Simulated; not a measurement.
# F6CsBr, a composed functional: a self-consistent calculation at fixed positions

Program: an electronic-structure code (development build), plane waves with its own PAW datasets. The cell is strained, with displaced atoms. It was generated, and needn't be a real material.

## Input

Lengths are in Å, energies in eV and positions fractional. Keys for the starting density, mixing and convergence are left out.

```yaml
crystal:
  lattice:
    - [5.288108, 0.07008, -0.074799]
    - [-0.529089, 5.259929, 0.03892]
    - [-0.681319, -0.650311, 5.071649]
  atoms:
    - { symbol: F, position: [0.076728, 0.820956, 0.704569] }
    - { symbol: F, position: [0.705462, 0.076865, 0.813945] }
    - { symbol: F, position: [0.793088, 0.703258, 0.069191] }
    - { symbol: F, position: [0.928293, 0.187521, 0.298663] }
    - { symbol: F, position: [0.287922, 0.908635, 0.188983] }
    - { symbol: F, position: [0.198697, 0.283657, 0.929906] }
    - { symbol: Cs, position: [0.494624, 0.507375, 0.499433] }
    - { symbol: Br, position: [0.999696, 0.998753, 0.995891] }
kpoints:
  mp_grid: { grid: [2, 2, 2], shift: [0, 0, 0] }
magnetization:
  spin_polarized: false
scf:
  occupations: { method: fermi_dirac, width: 0.0197 }
hamiltonian:
  pseudopotentials: { kind: paw }
  xc:
    exchange: pbe
    correlation: pbe
    exx: { coeff: 0.173, omega: 0.12 }
basis:
  ecutwfc: 420
```

## Result

The hybrid ran on the mesh above. Its free energy and density were then corrected to a 4×4×4 mesh, by adding the change that a PBE run showed between the two meshes.

- Free energy: -13302.2785 eV per cell, -1662.7848 eV per atom (its zero depends on the PAW datasets)
- Valence electrons: 58
- k-points at the start of the run: 8
- Spin: not polarised

Electrons near each atom are the smooth valence density's integral over a sphere (radii in Å: F 0.96, Cs 1.40, Br 1.40). The spheres may overlap, only waves up to 11 Å⁻¹ are summed, and the values aren't ionic charges.

| Atom | Electrons |
|---|---|
| F 1 | 6.73 |
| F 2 | 6.74 |
| F 3 | 6.68 |
| F 4 | 6.71 |
| F 5 | 6.73 |
| F 6 | 6.70 |
| Cs 7 | 6.69 |
| Br 8 | 7.61 |

Long-wave Fourier components of the smooth valence density, as its integral over the cell times exp(-iG·r), in electrons:

| h k l | d, Å | Re | Im |
|---|---|---|---|
| 0 1 0 | 5.229 | 11.8 | 0.56 |
| 1 0 0 | 5.203 | 10.7 | -0.30 |
| 0 0 1 | 5.065 | 11.5 | 0.05 |
| 1 0 -1 | 3.956 | 7.66 | 0.42 |
| 1 -1 0 | 3.897 | 9.16 | 0.39 |
| 0 1 -1 | 3.877 | 7.71 | -0.76 |
| 1 1 0 | 3.510 | 7.39 | -1.00 |
| 0 1 1 | 3.438 | 6.56 | 0.81 |
| 1 0 1 | 3.372 | 4.79 | 0.24 |
| 1 1 -1 | 3.176 | 4.15 | 0.06 |
| 1 -1 -1 | 3.133 | 4.01 | -0.84 |
| 1 -1 1 | 3.046 | 5.82 | 0.05 |
| 1 1 1 | 2.661 | -25.9 | -0.56 |
| 0 2 0 | 2.614 | -6.69 | -0.09 |

This state isn't known to be the ground state.
